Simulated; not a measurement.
# O8Pr2Cl2Bi4, PBE: a self-consistent calculation at fixed positions

Program: an electronic-structure code (development build), plane waves with its own PAW datasets. The cell is disordered. It was generated, and needn't be a real material.

## Input

Lengths are in Å, energies in eV and positions fractional. Keys for the starting density, mixing and convergence are left out.

```yaml
crystal:
  lattice:
    - [7.417509, -0.100057, 1.380441]
    - [1.090889, 7.151121, -0.93931]
    - [-0.180658, 0.540019, 5.241853]
  atoms:
    - { symbol: O, position: [0.135908, 0.738152, 0.782748] }
    - { symbol: O, position: [0.921814, 0.523956, 0.570869] }
    - { symbol: O, position: [0.586479, 0.592294, 0.160385] }
    - { symbol: O, position: [0.603002, 0.28569, 0.814772] }
    - { symbol: O, position: [0.935967, 0.869702, 0.655647] }
    - { symbol: O, position: [0.829646, 0.688114, 0.859372] }
    - { symbol: O, position: [0.110215, 0.627409, 0.358895] }
    - { symbol: O, position: [0.439588, 0.661272, 0.483943] }
    - { symbol: Pr, position: [0.261871, 0.360683, 0.66769] }
    - { symbol: Pr, position: [0.502942, 0.920503, 0.861265] }
    - { symbol: Cl, position: [0.953469, 0.495578, 0.103484] }
    - { symbol: Cl, position: [0.682124, 0.191445, 0.164172] }
    - { symbol: Bi, position: [0.887355, 0.193716, 0.533849] }
    - { symbol: Bi, position: [0.227043, 0.930738, 0.422815] }
    - { symbol: Bi, position: [0.77458, 0.822509, 0.298212] }
    - { symbol: Bi, position: [0.031994, 0.050906, 0.995736] }
kpoints:
  mp_grid: { grid: [3, 3, 4], shift: [0.5, 0.5, 0.0] }
magnetization:
  spin_polarized: false
scf:
  occupations: { method: fermi_dirac }
  lower_state_search: "off"
hamiltonian:
  pseudopotentials: { kind: paw }
  xc: pbe
basis:
  ecutwfc: 420
```

## Result

- Free energy: -70131.2727 eV per cell, -4383.2045 eV per atom (its zero depends on the PAW datasets)
- Energy extrapolated to zero smearing: -70130.6987 eV per cell
- Valence electrons: 148
- k-points at the start of the run: 19
- Spin: not polarised

Electrons near each atom are the smooth valence density's integral over a sphere (radii in Å: O 0.95, Pr 1.40, Cl 1.28, Bi 1.40). The spheres may overlap, only waves up to 11 Å⁻¹ are summed, and the values aren't ionic charges.

| Atom | Electrons |
|---|---|
| O 1 | 5.41 |
| O 2 | 5.36 |
| O 3 | 5.31 |
| O 4 | 5.44 |
| O 5 | 5.50 |
| O 6 | 5.36 |
| O 7 | 5.36 |
| O 8 | 5.37 |
| Pr 9 | 10.25 |
| Pr 10 | 10.32 |
| Cl 11 | 6.19 |
| Cl 12 | 6.27 |
| Bi 13 | 12.86 |
| Bi 14 | 12.88 |
| Bi 15 | 12.73 |
| Bi 16 | 12.96 |

Long-wave Fourier components of the smooth valence density, as the integral over the cell of the density times exp(-iG·r), in electrons:

| h k l | d, Å | Re | Im |
|---|---|---|---|
| 1 0 0 | 7.413 | 24.9 | 8.93 |
| 0 1 0 | 7.241 | 15.7 | 14.4 |
| 1 1 0 | 5.511 | 6.73 | -2.00 |
| 0 0 1 | 5.209 | -12.0 | 5.49 |
| 1 -1 0 | 4.902 | 2.32 | -0.41 |
| 1 0 1 | 4.603 | 2.29 | 10.7 |
| 0 1 -1 | 4.332 | -5.75 | -2.23 |
| 0 1 1 | 4.132 | 13.9 | -4.12 |
| 1 0 -1 | 3.987 | -16.4 | 9.39 |
| 1 1 1 | 3.935 | -13.5 | -2.41 |
| 1 -1 1 | 3.835 | 8.39 | -9.76 |
| 2 0 0 | 3.706 | 3.83 | 1.69 |
| 1 1 -1 | 3.652 | 1.82 | 1.81 |
| 0 2 0 | 3.620 | -4.07 | 0.48 |

This state isn't known to be the ground state. Spin polarisation was switched off, and a magnetic state may lie much lower.
